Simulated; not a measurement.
# Ga4ErV2, a composed functional: a self-consistent calculation at fixed positions

Program: an electronic-structure code (development build), plane waves with its own PAW datasets. The cell matches entry 1524857 of the Crystallography Open Database, at 0.987 times its volume per atom.

## Input

Lengths are in Å, energies in eV and positions fractional. Keys for the starting density, mixing and convergence are left out.

```yaml
crystal:
  lattice:
    - [0.0, 0.0, 5.213408]
    - [3.277668, -3.277668, 2.606704]
    - [3.277668, 3.277668, -2.606704]
  atoms:
    - { symbol: Ga, position: [0.302, 0.0, 0.604] }
    - { symbol: Ga, position: [0.302, 0.396, 0.0] }
    - { symbol: Ga, position: [0.698, 0.0, 0.396] }
    - { symbol: Ga, position: [0.698, 0.604, 0.0] }
    - { symbol: Er, position: [0.0, 0.0, 0.0] }
    - { symbol: V, position: [0.75, 0.5, 0.5] }
    - { symbol: V, position: [0.25, 0.5, 0.5] }
kpoints:
  mp_grid: { grid: [5, 4, 4], shift: [0.5, 0.5, 0.5] }
magnetization:
  spin_polarized: false
scf:
  occupations: { method: methfessel_paxton, width: 0.0849 }
  lower_state_search: "off"
hamiltonian:
  pseudopotentials: { kind: paw }
  xc: { exchange: rpbe, correlation: pbe }
basis:
  ecutwfc: 420
```

## Result

- Free energy: -33087.6468 eV per cell, -4726.8067 eV per atom (its zero depends on the PAW datasets)
- Energy extrapolated to zero smearing: -33087.6455 eV per cell
- Valence electrons: 100
- k-points at the start of the run: 26
- Spin: not polarised

Electrons near each atom are the smooth valence density's integral over a sphere (radii in Å: Ga 1.40, Er 1.40, V 1.40). The spheres may overlap, only waves up to 11 Å⁻¹ are summed, and the values aren't ionic charges.

| Atom | Electrons |
|---|---|
| Ga 1 | 12.38 |
| Ga 2 | 12.38 |
| Ga 3 | 12.38 |
| Ga 4 | 12.38 |
| Er 5 | 20.16 |
| V 6 | 12.22 |
| V 7 | 12.22 |

Long-wave Fourier components of the smooth valence density, as its integral over the cell times exp(-iG·r), in electrons:

| h k l | d, Å | Re | Im |
|---|---|---|---|
| 0 0 1 | 4.635 | 1.28 | 0.00 |
| 0 1 0 | 4.635 | 1.28 | 0.00 |
| 1 0 0 | 4.080 | 3.77 | 0.00 |
| 1 0 -1 | 4.080 | 3.77 | 0.00 |
| 1 1 0 | 4.080 | 3.77 | 0.00 |
| 1 1 -1 | 4.080 | 3.77 | 0.00 |
| 0 1 1 | 3.278 | 2.84 | 0.00 |
| 0 1 -1 | 3.278 | 2.85 | 0.00 |
| 2 1 -1 | 2.607 | 32.0 | 0.00 |
| 1 0 1 | 2.555 | 21.3 | 0.00 |
| 1 0 -2 | 2.555 | 21.3 | 0.00 |
| 1 1 1 | 2.555 | 21.3 | 0.00 |
| 1 1 -2 | 2.555 | 21.3 | 0.00 |
| 1 2 0 | 2.555 | 21.3 | 0.00 |

This state isn't known to be the ground state.
